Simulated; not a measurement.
# HgTb, PBE +U with spin-orbit coupling: a self-consistent calculation at fixed positions

Program: an electronic-structure code (development build), plane waves with its own PAW datasets. The cell is strained, with displaced atoms. It was generated, and needn't be a real material.

## Input

Lengths are in Å, energies in eV and positions fractional. Keys for the starting density, mixing and convergence are left out.

```yaml
crystal:
  lattice:
    - [3.822602, 0.081294, 0.022799]
    - [0.081294, 3.716456, 0.05289]
    - [0.022799, 0.05289, 3.606459]
  atoms:
    - { symbol: Hg, position: [0.050045, 0.97627, 0.989552] }
    - { symbol: Tb, position: [0.479413, 0.489856, 0.503368] }
kpoints:
  mp_grid: { grid: [5, 5, 5], shift: [0.0, 0.0, 0.5] }
magnetization:
  noncollinear: true
  spin_orbit: true
scf:
  occupations: { method: methfessel_paxton, width: 0.1548 }
hamiltonian:
  pseudopotentials: { kind: paw_fr }
  xc: pbe
  hubbard:
    projectors: all-electron-ortho-atomic
    sites: [{ species: Hg, l: d, u_eff: 4.6 }]
basis:
  ecutwfc: 420
```

## Result

- Free energy: -23805.4436 eV per cell, -11902.7218 eV per atom (its zero depends on the PAW datasets)
- Energy extrapolated to zero smearing: -23805.4219 eV per cell
- Valence electrons: 39
- k-points at the start of the run: 63
- Spin: spinor wavefunctions, with every site's spin moment under 0.01 μB

Electrons near each atom are the smooth valence density's integral over a sphere (radii in Å: Hg 1.40, Tb 1.40). The spheres may overlap, only waves up to 11 Å⁻¹ are summed, and the values aren't ionic charges.

| Atom | Electrons |
|---|---|
| Hg 1 | 18.74 |
| Tb 2 | 16.84 |

Eigenvalues of the Hubbard occupation matrices (spin and orbital together):

- Hg 1 5d: 0.98 0.98 0.98 0.98 0.99 0.99 0.99 0.99 0.99 0.99

Long-wave Fourier components of the smooth valence density, as its integral over the cell times exp(-iG·r), in electrons:

| h k l | d, Å | Re | Im |
|---|---|---|---|
| 1 0 0 | 3.820 | 0.61 | -6.37 |
| 0 1 0 | 3.713 | 1.07 | 1.32 |
| 0 0 1 | 3.605 | 1.16 | 1.22 |
| 1 1 0 | 2.721 | 21.8 | 0.18 |
| 1 0 1 | 2.637 | 21.1 | -1.60 |
| 0 1 1 | 2.624 | 21.2 | 2.79 |
| 1 0 -1 | 2.607 | 20.4 | -2.50 |
| 1 -1 0 | 2.607 | 20.1 | -4.20 |
| 0 1 -1 | 2.550 | 20.8 | 1.75 |
| 1 1 1 | 2.203 | 0.12 | -2.39 |
| 1 1 -1 | 2.142 | -0.06 | -3.77 |
| 1 -1 -1 | 2.125 | -1.17 | -4.98 |
| 1 -1 1 | 2.100 | -0.71 | -3.58 |
| 2 0 0 | 1.910 | 12.8 | -2.35 |

A later search on this cell and these settings reached a lower state, so the state above isn't the ground state. An open f shell has many self-consistent states, and a run often ends in a higher one.
